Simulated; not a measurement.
# CaCuO2, HSE06: a self-consistent calculation at fixed positions

Program: an electronic-structure code (development build), plane waves with its own PAW datasets. The cell is strained, with displaced atoms. It was generated, and needn't be a real material.

## Input

Lengths are in Å, energies in eV and positions fractional. Keys for the starting density, mixing and convergence are left out.

```yaml
crystal:
  lattice:
    - [3.930575, 0.135607, -0.011424]
    - [0.135607, 3.820813, 0.091118]
    - [-0.009413, 0.075078, 3.09766]
  atoms:
    - { symbol: Ca, position: [0.503759, 0.500017, 0.512299] }
    - { symbol: Cu, position: [0.007653, 0.974231, 0.032139], spin: 1.0 }
    - { symbol: O, position: [0.997534, 0.485399, 0.007454] }
    - { symbol: O, position: [0.503314, 0.995099, 0.998757] }
kpoints:
  mp_grid: { grid: [3, 3, 4], shift: [0, 0, 0] }
magnetization:
  spin_polarized: true
scf:
  occupations: { method: fermi_dirac }
hamiltonian:
  pseudopotentials: { kind: paw }
  xc: hse06
basis:
  ecutwfc: 420
```

## Result

The hybrid ran on the mesh above. Its free energy and density were then corrected to a 5×5×6 mesh, by adding the change that a PBE run showed between the two meshes.

- Free energy: -9577.9306 eV per cell, -2394.4827 eV per atom (its zero depends on the PAW datasets)
- Valence electrons: 41
- k-points at the start of the run: 19
- Spin: collinear
- Total spin moment of the cell: about 0.1 μB

Electrons near each atom are the smooth valence density's integral over a sphere (radii in Å: Ca 1.40, Cu 1.40, O 0.95). The spheres may overlap, only waves up to 11 Å⁻¹ are summed, and the values aren't ionic charges. The spin moments are the program's own, from other spheres that don't overlap.

| Atom | Electrons | Spin moment, μB |
|---|---|---|
| Ca 1 | 8.58 | 0.00 |
| Cu 2 | 19.21 | 0.10 |
| O 3 | 5.72 | 0.00 |
| O 4 | 5.70 | 0.00 |

Long-wave Fourier components of the smooth valence density, as its integral over the cell times exp(-iG·r), in electrons:

| h k l | d, Å | Re | Im |
|---|---|---|---|
| 1 0 0 | 3.923 | 9.09 | -0.42 |
| 0 1 0 | 3.811 | 8.89 | 2.24 |
| 0 0 1 | 3.095 | 17.9 | -2.68 |
| 1 1 0 | 2.835 | 10.6 | 0.96 |
| 1 -1 0 | 2.642 | 10.1 | -2.44 |
| 0 1 1 | 2.461 | 17.7 | -0.91 |
| 1 0 -1 | 2.440 | 17.5 | 2.60 |
| 1 0 1 | 2.420 | 17.1 | -3.75 |
| 0 1 -1 | 2.347 | 16.3 | 4.46 |
| 1 1 1 | 2.122 | 1.50 | -0.92 |
| 1 1 -1 | 2.060 | 1.16 | 2.95 |
| 1 -1 -1 | 2.050 | 1.70 | -0.02 |
| 1 -1 1 | 1.972 | 1.01 | -3.69 |
| 2 0 0 | 1.962 | 20.6 | -1.29 |

This state isn't known to be the ground state.
